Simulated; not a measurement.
# Tb3Ge4Cu4, PBE: a self-consistent calculation at fixed positions

Program: an electronic-structure code (development build), plane waves with its own PAW datasets. The cell is a slab in vacuum. It was generated, and needn't be a real material.

## Input

Lengths are in Å, energies in eV and positions fractional. Keys for the starting density, mixing and convergence are left out.

```yaml
crystal:
  lattice:
    - [7.948346, 0.0, 0.0]
    - [-2.580243, -6.013081, 0.0]
    - [0.0, 0.0, 16.290963]
  atoms:
    - { symbol: Tb, position: [0.154249, 0.079977, 0.180298] }
    - { symbol: Tb, position: [0.653338, 0.808206, 0.114644] }
    - { symbol: Tb, position: [0.894462, 0.431553, 0.149519] }
    - { symbol: Ge, position: [0.310901, 0.642692, 0.197529] }
    - { symbol: Ge, position: [0.494002, 0.238768, 0.107301] }
    - { symbol: Cu, position: [0.496273, 0.060522, 0.22071] }
    - { symbol: Cu, position: [0.291078, 0.848927, 0.066154] }
    - { symbol: Cu, position: [0.498479, 0.426208, 0.22371] }
    - { symbol: Cu, position: [0.297074, 0.455782, 0.05489] }
    - { symbol: Ge, position: [0.986846, 0.807647, 0.029179] }
    - { symbol: Ge, position: [0.959445, 0.171274, 0.019635] }
kpoints:
  mp_grid: { grid: [3, 3, 1], shift: [0.0, 0.0, 0.0] }
magnetization:
  spin_polarized: false
scf:
  occupations: { method: fermi_dirac }
  lower_state_search: "off"
hamiltonian:
  pseudopotentials: { kind: paw }
  xc: pbe
basis:
  ecutwfc: 420
```

## Result

- Free energy: -73493.9579 eV per cell, -6681.2689 eV per atom (its zero depends on the PAW datasets)
- Energy extrapolated to zero smearing: -73492.6727 eV per cell
- Valence electrons: 189
- k-points at the start of the run: 5
- Spin: not polarised

Electrons near each atom are the smooth valence density's integral over a sphere (radii in Å: Tb 1.40, Ge 1.40, Cu 1.40). The spheres may overlap, only waves up to 11 Å⁻¹ are summed, and the values aren't ionic charges.

| Atom | Electrons |
|---|---|
| Tb 1 | 16.93 |
| Tb 2 | 16.89 |
| Tb 3 | 16.85 |
| Ge 4 | 12.99 |
| Ge 5 | 13.28 |
| Cu 6 | 18.66 |
| Cu 7 | 18.56 |
| Cu 8 | 18.64 |
| Cu 9 | 18.37 |
| Ge 10 | 12.91 |
| Ge 11 | 12.84 |

Long-wave Fourier components of the smooth valence density, as its integral over the cell times exp(-iG·r), in electrons:

| h k l | d, Å | Re | Im |
|---|---|---|---|
| 0 0 1 | 16.291 | 117 | -121 |
| 0 0 2 | 8.146 | -4.41 | -114 |
| 1 0 0 | 7.304 | -25.0 | -33.0 |
| 1 0 1 | 6.665 | -16.7 | 13.3 |
| 1 0 -1 | 6.665 | 22.2 | -56.1 |
| 0 1 0 | 6.013 | 2.58 | -6.39 |
| 1 -1 0 | 5.929 | 2.27 | -4.51 |
| 0 1 1 | 5.641 | -6.28 | 5.60 |
| 0 1 -1 | 5.641 | 14.1 | 2.35 |
| 1 -1 1 | 5.572 | -7.48 | 7.06 |
| 1 -1 -1 | 5.572 | 13.7 | 2.83 |
| 1 0 2 | 5.438 | 21.7 | 12.4 |
| 1 0 -2 | 5.438 | 56.5 | -19.5 |
| 0 0 3 | 5.430 | -36.1 | -31.0 |

This state isn't known to be the ground state.
